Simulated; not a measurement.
# CaB5, r2SCAN: a self-consistent calculation at fixed positions

Program: an electronic-structure code (development build), plane waves with its own PAW datasets. The cell is a crystal's, with a point defect. It was generated, and needn't be a real material.

## Input

Lengths are in Å, energies in eV and positions fractional. Keys for the starting density, mixing and convergence are left out.

```yaml
crystal:
  lattice:
    - [4.07991, 0.055744, -0.101225]
    - [0.055744, 4.195656, -0.057336]
    - [-0.101225, -0.057336, 4.23579]
  atoms:
    - { symbol: Ca, position: [0.974675, 0.016164, 0.023605] }
    - { symbol: B, position: [0.485944, 0.510126, 0.192898] }
    - { symbol: B, position: [0.484353, 0.510527, 0.787455] }
    - { symbol: B, position: [0.767688, 0.521356, 0.491603] }
    - { symbol: B, position: [0.494276, 0.182973, 0.46584] }
    - { symbol: B, position: [0.487149, 0.787523, 0.513394] }
kpoints:
  mp_grid: { grid: [5, 4, 4], shift: [0.0, 0.0, 0.0] }
magnetization:
  spin_polarized: false
scf:
  occupations: { method: fermi_dirac }
  lower_state_search: "off"
hamiltonian:
  pseudopotentials: { kind: paw }
  xc: r2scan
basis:
  ecutwfc: 500
```

## Result

- Free energy: -2603.4415 eV per cell, -433.9069 eV per atom (its zero depends on the PAW datasets)
- Energy extrapolated to zero smearing: -2603.4124 eV per cell
- Valence electrons: 25
- k-points at the start of the run: 42
- Spin: not polarised

Electrons near each atom are the smooth valence density's integral over a sphere (radii in Å: Ca 1.40, B 1.15). The spheres may overlap, only waves up to 11 Å⁻¹ are summed, and the values aren't ionic charges.

| Atom | Electrons |
|---|---|
| Ca 1 | 8.35 |
| B 2 | 3.30 |
| B 3 | 3.23 |
| B 4 | 3.29 |
| B 5 | 3.11 |
| B 6 | 3.56 |

Long-wave Fourier components of the smooth valence density, as its integral over the cell times exp(-iG·r), in electrons:

| h k l | d, Å | Re | Im |
|---|---|---|---|
| 0 0 1 | 4.231 | 2.13 | -1.35 |
| 0 1 0 | 4.193 | 2.27 | -0.04 |
| 1 0 0 | 4.075 | -0.99 | 2.46 |
| 0 1 -1 | 3.018 | 5.58 | 0.01 |
| 1 0 -1 | 3.008 | 7.05 | 0.25 |
| 1 1 0 | 2.961 | 7.11 | -1.15 |
| 0 1 1 | 2.940 | 4.40 | -1.70 |
| 1 -1 0 | 2.885 | 6.94 | 0.57 |
| 1 0 1 | 2.867 | 7.14 | -1.05 |
| 1 1 -1 | 2.489 | 5.81 | 1.88 |
| 1 -1 -1 | 2.402 | 5.60 | 2.57 |
| 1 1 1 | 2.367 | 5.87 | 0.72 |
| 1 -1 1 | 2.366 | 5.13 | 1.26 |
| 0 0 2 | 2.115 | 4.44 | -1.06 |

This state isn't known to be the ground state.
